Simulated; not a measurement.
# Te2Rb4O6, r2SCAN: a self-consistent calculation at fixed positions

Program: an electronic-structure code (development build), plane waves with its own PAW datasets. The cell is strained, with displaced atoms. It was generated, and needn't be a real material.

## Input

Lengths are in Å, energies in eV and positions fractional. Keys for the starting density, mixing and convergence are left out.

```yaml
crystal:
  lattice:
    - [-0.059421, 6.569451, 0.090979]
    - [5.872378, -3.33626, -0.018078]
    - [-0.036532, -0.105159, -7.608527]
  atoms:
    - { symbol: Te, position: [0.346238, 0.676017, 0.637609] }
    - { symbol: Te, position: [0.671014, 0.330098, 0.353123] }
    - { symbol: Rb, position: [0.666486, 0.337282, 0.859615] }
    - { symbol: Rb, position: [0.337784, 0.670126, 0.127827] }
    - { symbol: O, position: [0.765839, 0.536196, 0.547566] }
    - { symbol: O, position: [0.236601, 0.47793, 0.46259] }
    - { symbol: Rb, position: [0.018459, 0.999052, 0.489136] }
    - { symbol: Rb, position: [0.013973, 0.996762, 0.000463] }
    - { symbol: O, position: [0.176607, 0.804762, 0.77381] }
    - { symbol: O, position: [0.391812, 0.194502, 0.222835] }
    - { symbol: O, position: [0.789117, 0.161681, 0.222188] }
    - { symbol: O, position: [0.626296, 0.817332, 0.777933] }
kpoints:
  mp_grid: { grid: [3, 3, 3], shift: [0.5, 0.0, 0.0] }
magnetization:
  spin_polarized: false
scf:
  occupations: { method: fermi_dirac }
  lower_state_search: "off"
hamiltonian:
  pseudopotentials: { kind: paw }
  xc: r2scan
basis:
  ecutwfc: 500
```

## Result

- Free energy: -30509.0522 eV per cell, -2542.4210 eV per atom (its zero depends on the PAW datasets)
- Energy extrapolated to zero smearing: -30508.9388 eV per cell
- Valence electrons: 104
- k-points at the start of the run: 14
- Spin: not polarised

Electrons near each atom are the smooth valence density's integral over a sphere (radii in Å: Te 1.40, Rb 1.40, O 0.95). The spheres may overlap, only waves up to 11 Å⁻¹ are summed, and the values aren't ionic charges.

| Atom | Electrons |
|---|---|
| Te 1 | 14.84 |
| Te 2 | 14.68 |
| Rb 3 | 7.46 |
| Rb 4 | 7.45 |
| O 5 | 5.64 |
| O 6 | 5.76 |
| Rb 7 | 7.48 |
| Rb 8 | 7.49 |
| O 9 | 5.58 |
| O 10 | 5.71 |
| O 11 | 5.62 |
| O 12 | 5.66 |

Long-wave Fourier components of the smooth valence density, as its integral over the cell times exp(-iG·r), in electrons:

| h k l | d, Å | Re | Im |
|---|---|---|---|
| 0 0 1 | 7.606 | -15.1 | -0.32 |
| 0 1 0 | 5.842 | -7.23 | 1.51 |
| 1 -1 0 | 5.769 | -9.52 | -1.31 |
| 1 0 0 | 5.681 | -10.5 | 0.43 |
| 0 1 -1 | 4.655 | 44.2 | 0.54 |
| 1 -1 -1 | 4.640 | 9.71 | -0.98 |
| 1 0 -1 | 4.616 | -6.17 | -0.04 |
| 0 1 1 | 4.611 | -14.4 | -1.80 |
| 1 -1 1 | 4.554 | -5.42 | 0.18 |
| 1 0 1 | 4.490 | 9.88 | 0.74 |
| 0 0 2 | 3.803 | -5.94 | -0.42 |
| 1 -2 0 | 3.377 | 37.1 | -0.15 |
| 1 1 0 | 3.324 | 36.7 | 0.21 |
| 2 -1 0 | 3.283 | 30.6 | -3.87 |

This state isn't known to be the ground state.
